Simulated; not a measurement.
# Ba2TiBrO2, a composed functional: a self-consistent calculation at fixed positions

Program: an electronic-structure code (development build), plane waves with its own PAW datasets. The cell is a known structure type with other elements put in, at an estimated volume. It was generated, and needn't be a real material.

## Input

Lengths are in Å, energies in eV and positions fractional. Keys for the starting density, mixing and convergence are left out.

```yaml
crystal:
  lattice:
    - [4.349158, 0.0, 0.0]
    - [-2.174579, 3.766486, 0.0]
    - [-2.174579, 1.255495, 9.961776]
  atoms:
    - { symbol: Ba, position: [0.7475, 0.2525, 0.2425] }
    - { symbol: Ba, position: [0.2525, 0.7475, 0.7575] }
    - { symbol: Ti, position: [0.5, 0.5, 0.5], spin: 1.0 }
    - { symbol: Br, position: [0.0, 0.0, 0.0] }
    - { symbol: O, position: [0.439, 0.561, 0.317] }
    - { symbol: O, position: [0.561, 0.439, 0.683] }
kpoints:
  mp_grid: { grid: [5, 5, 2], shift: [0, 0, 0] }
magnetization:
  spin_polarized: true
scf:
  occupations: { method: fermi_dirac }
hamiltonian:
  pseudopotentials: { kind: paw }
  xc: { exchange: pbesol, correlation: pbesol, exx: { coeff: 0.358 } }
basis:
  ecutwfc: 420
```

## Result

- Free energy: -18183.9930 eV per cell, -3030.6655 eV per atom (its zero depends on the PAW datasets)
- Energy extrapolated to zero smearing: -18183.9891 eV per cell
- Valence electrons: 51
- k-points at the start of the run: 18
- Spin: collinear
- Total spin moment of the cell: about 1.5 μB

Electrons near each atom are the smooth valence density's integral over a sphere (radii in Å: Ba 1.40, Ti 1.40, Br 1.40, O 0.95). The spheres may overlap, only waves up to 11 Å⁻¹ are summed, and the values aren't ionic charges. The spin moments are the program's own, from other spheres that don't overlap.

| Atom | Electrons | Spin moment, μB |
|---|---|---|
| Ba 1 | 7.37 | 0.01 |
| Ba 2 | 7.37 | 0.01 |
| Ti 3 | 11.45 | 0.65 |
| Br 4 | 6.13 | 0.00 |
| O 5 | 5.76 | -0.02 |
| O 6 | 5.76 | -0.02 |

Long-wave Fourier components of the smooth valence density, as its integral over the cell times exp(-iG·r), in electrons:

| h k l | d, Å | Re | Im |
|---|---|---|---|
| 0 0 1 | 9.962 | -8.90 | 0.00 |
| 0 0 2 | 4.981 | -5.26 | 0.00 |
| 0 1 0 | 3.737 | -14.0 | 0.00 |
| 1 0 0 | 3.737 | -14.0 | 0.00 |
| 1 -1 -1 | 3.737 | -14.0 | 0.00 |
| 1 0 -1 | 3.652 | 10.1 | 0.00 |
| 1 -1 0 | 3.652 | 10.1 | 0.00 |
| 0 1 1 | 3.652 | 10.1 | 0.00 |
| 1 0 1 | 3.363 | 19.9 | 0.00 |
| 1 -1 -2 | 3.363 | 19.9 | 0.00 |
| 0 1 -1 | 3.363 | 19.9 | 0.00 |
| 0 0 3 | 3.321 | 3.71 | 0.00 |
| 0 1 2 | 3.187 | -1.57 | 0.00 |
| 1 0 -2 | 3.187 | -1.57 | 0.00 |

A later search on this cell and these settings reached a state 13 meV per atom lower, so the state above isn't the ground state.
